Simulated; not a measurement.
# NiCl2, a composed functional: a self-consistent calculation at fixed positions

Program: an electronic-structure code (development build), plane waves with its own PAW datasets. The cell matches entry 5910127 of the Crystallography Open Database, at 1.011 times its volume per atom.

## Input

Lengths are in Å, energies in eV and positions fractional. Keys for the starting density, mixing and convergence are left out.

```yaml
crystal:
  lattice:
    - [6.15168506, 0.0, 0.0]
    - [5.12387196, 3.40429033, 0.0]
    - [5.13808205, 1.55127835, 3.00613681]
  atoms:
    - { symbol: Ni, position: [0.0, 0.0, 0.0], spin: 2.0 }
    - { symbol: Cl, position: [0.25, 0.25, 0.25] }
    - { symbol: Cl, position: [0.75, 0.75, 0.75] }
kpoints:
  mp_grid: { grid: [6, 6, 6], shift: [0, 0, 0] }
magnetization:
  spin_polarized: true
scf:
  occupations: { method: fermi_dirac }
hamiltonian:
  pseudopotentials: { kind: paw }
  xc: { exchange: pbe, correlation: pbe, exx: { coeff: 0.352 } }
basis:
  ecutwfc: 420
```

## Result

- Free energy: -8002.7331 eV per cell, -2667.5777 eV per atom (its zero depends on the PAW datasets)
- Energy extrapolated to zero smearing: -8002.7331 eV per cell
- Valence electrons: 32
- k-points at the start of the run: 68
- Spin: collinear
- Total spin moment of the cell: about 2.0 μB

Electrons near each atom are the smooth valence density's integral over a sphere (radii in Å: Ni 1.38, Cl 1.28). The spheres may overlap, only waves up to 11 Å⁻¹ are summed, and the values aren't ionic charges. The spin moments are the program's own, from other spheres that don't overlap.

| Atom | Electrons | Spin moment, μB |
|---|---|---|
| Ni 1 | 16.94 | 1.78 |
| Cl 2 | 6.25 | 0.10 |
| Cl 3 | 6.25 | 0.10 |

Long-wave Fourier components of the smooth valence density, as the integral over the cell of the density times exp(-iG·r), in electrons:

| h k l | d, Å | Re | Im |
|---|---|---|---|
| 1 1 1 | 5.802 | 16.3 | 0.00 |
| 0 1 0 | 3.025 | 13.4 | 0.00 |
| 1 0 0 | 3.025 | 13.4 | 0.00 |
| 0 0 1 | 3.006 | 13.4 | 0.00 |
| 2 2 2 | 2.901 | 6.54 | 0.00 |
| 0 1 1 | 2.898 | 6.51 | 0.00 |
| 1 0 1 | 2.898 | 6.51 | 0.00 |
| 1 1 0 | 2.878 | 6.54 | 0.00 |
| 1 2 1 | 2.509 | 17.3 | 0.00 |
| 2 1 1 | 2.509 | 17.3 | 0.00 |
| 1 1 2 | 2.500 | 17.3 | 0.00 |
| 1 2 2 | 2.305 | 11.5 | 0.00 |
| 2 1 2 | 2.305 | 11.5 | 0.00 |
| 2 2 1 | 2.293 | 11.5 | 0.00 |

This state isn't known to be the ground state.
